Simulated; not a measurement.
# V2F6, a composed functional +U: a self-consistent calculation at fixed positions

Program: an electronic-structure code (development build), plane waves with its own PAW datasets. The cell is a known structure type with other elements put in, at an estimated volume. It was generated, and needn't be a real material.

## Input

Lengths are in Å, energies in eV and positions fractional. Keys for the starting density, mixing and convergence are left out.

```yaml
crystal:
  lattice:
    - [0.0, 3.8350955, 3.8350955]
    - [3.8350955, 0.0, 3.8350955]
    - [3.8350955, 3.8350955, 0.0]
  atoms:
    - { symbol: V, position: [0.0, 0.0, 0.0] }
    - { symbol: V, position: [0.5, 0.5, 0.5] }
    - { symbol: F, position: [0.724, 0.276, 0.276] }
    - { symbol: F, position: [0.276, 0.724, 0.276] }
    - { symbol: F, position: [0.276, 0.724, 0.724] }
    - { symbol: F, position: [0.724, 0.276, 0.724] }
    - { symbol: F, position: [0.276, 0.276, 0.724] }
    - { symbol: F, position: [0.724, 0.724, 0.276] }
kpoints:
  mp_grid: { grid: [4, 4, 4], shift: [0.0, 0.0, 0.0] }
magnetization:
  spin_polarized: false
scf:
  occupations: { method: fermi_dirac, width: 0.0244 }
  lower_state_search: "off"
hamiltonian:
  pseudopotentials: { kind: paw }
  xc:
    exchange: { pbe: { weight: 1.0, kappa: 0.505, mu: 0.1415 } }
    correlation: { pbe: { weight: 1.0, beta: 0.0808 } }
  hubbard:
    projectors: all-electron-ortho-atomic
    sites: [{ species: V, l: d, u_eff: 3.45 }]
basis:
  ecutwfc: 420
```

## Result

- Free energy: -10555.2153 eV per cell, -1319.4019 eV per atom (its zero depends on the PAW datasets)
- Energy extrapolated to zero smearing: -10555.2004 eV per cell
- Valence electrons: 68
- k-points at the start of the run: 8
- Spin: not polarised

Electrons near each atom are the smooth valence density's integral over a sphere (radii in Å: V 1.40, F 0.96). The spheres may overlap, only waves up to 11 Å⁻¹ are summed, and the values aren't ionic charges.

| Atom | Electrons |
|---|---|
| V 1 | 11.95 |
| V 2 | 16.26 |
| F 3 | 6.80 |
| F 4 | 6.80 |
| F 5 | 6.80 |
| F 6 | 6.80 |
| F 7 | 6.80 |
| F 8 | 6.80 |

Eigenvalues of the Hubbard occupation matrices (for one spin):

- V 1 3d: 0.10 0.10 0.52 0.52 0.52
- V 2 3d: 0.27 0.27 0.35 0.35 0.35

Long-wave Fourier components of the smooth valence density, as the integral over the cell of the density times exp(-iG·r), in electrons:

| h k l | d, Å | Re | Im |
|---|---|---|---|
| 1 1 1 | 4.428 | -6.05 | 0.00 |
| 0 1 0 | 4.428 | -6.05 | 0.00 |
| 1 0 0 | 4.428 | -6.05 | 0.00 |
| 0 0 1 | 4.428 | -6.05 | 0.00 |
| 0 1 1 | 3.835 | 31.6 | 0.00 |
| 1 0 1 | 3.835 | 31.6 | 0.00 |
| 1 1 0 | 3.835 | 31.6 | 0.00 |
| 0 1 -1 | 2.712 | 6.05 | 0.00 |
| 1 0 -1 | 2.712 | 6.05 | 0.00 |
| 1 1 2 | 2.712 | 6.05 | 0.00 |
| 1 2 1 | 2.712 | 6.05 | 0.00 |
| 1 -1 0 | 2.712 | 6.05 | 0.00 |
| 2 1 1 | 2.712 | 6.05 | 0.00 |
| 0 1 2 | 2.313 | 1.47 | 0.00 |

A later search on this cell and these settings reached a lower state, so the state above isn't the ground state.
